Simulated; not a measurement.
# SrHGeSi, PBEsol with spin-orbit coupling: a self-consistent calculation at fixed positions

Program: an electronic-structure code (development build), plane waves with its own PAW datasets. The cell is a known structure type with other elements put in, then strained and with its atoms displaced. It was generated, and needn't be a real material.

## Input

Lengths are in Å, energies in eV and positions fractional. Keys for the starting density, mixing and convergence are left out.

```yaml
crystal:
  lattice:
    - [4.250299, -0.044527, -0.044547]
    - [-2.163711, 3.679847, 0.044292]
    - [-0.052429, 0.029922, 4.792925]
  atoms:
    - { symbol: Sr, position: [0.991009, 0.98721, 0.005182] }
    - { symbol: H, position: [0.661928, 0.331817, 0.897601] }
    - { symbol: Ge, position: [0.345683, 0.671133, 0.436393] }
    - { symbol: Si, position: [0.667135, 0.32834, 0.567319] }
kpoints:
  mp_grid: { grid: [5, 5, 4], shift: [0.5, 0.5, 0.5] }
magnetization:
  noncollinear: true
  spin_orbit: true
scf:
  occupations: { method: fermi_dirac }
hamiltonian:
  pseudopotentials: { kind: paw_fr }
  xc: pbesol
basis:
  ecutwfc: 420
```

## Result

- Free energy: -8384.6773 eV per cell, -2096.1693 eV per atom (its zero depends on the PAW datasets)
- Energy extrapolated to zero smearing: -8384.6424 eV per cell
- Valence electrons: 29
- k-points at the start of the run: 50
- Spin: spinor wavefunctions, with every site's spin moment under 0.01 μB

Electrons near each atom are the smooth valence density's integral over a sphere (radii in Å: Sr 1.40, H 0.66, Ge 1.40, Si 1.40). The spheres may overlap, only waves up to 11 Å⁻¹ are summed, and the values aren't ionic charges.

| Atom | Electrons |
|---|---|
| Sr 1 | 8.09 |
| H 2 | 0.70 |
| Ge 3 | 13.04 |
| Si 4 | 3.48 |

Long-wave Fourier components of the smooth valence density, as its integral over the cell times exp(-iG·r), in electrons:

| h k l | d, Å | Re | Im |
|---|---|---|---|
| 0 0 1 | 4.792 | -5.53 | -3.35 |
| 1 -1 0 | 3.708 | -0.49 | 7.37 |
| 0 1 0 | 3.657 | -0.62 | 7.79 |
| 1 0 0 | 3.641 | -1.67 | -6.45 |
| 1 -1 -1 | 2.968 | 4.77 | -8.83 |
| 0 1 1 | 2.924 | 12.7 | -5.77 |
| 1 0 -1 | 2.916 | 13.3 | 5.58 |
| 1 -1 1 | 2.898 | 12.5 | -6.42 |
| 0 1 -1 | 2.890 | 4.69 | -8.26 |
| 1 0 1 | 2.882 | 5.71 | 8.69 |
| 0 0 2 | 2.396 | 9.53 | 5.96 |
| 1 -2 0 | 2.134 | 11.0 | -0.45 |
| 2 -1 0 | 2.124 | 10.9 | -0.86 |
| 1 1 0 | 2.096 | 10.7 | -0.43 |

This state isn't known to be the ground state.
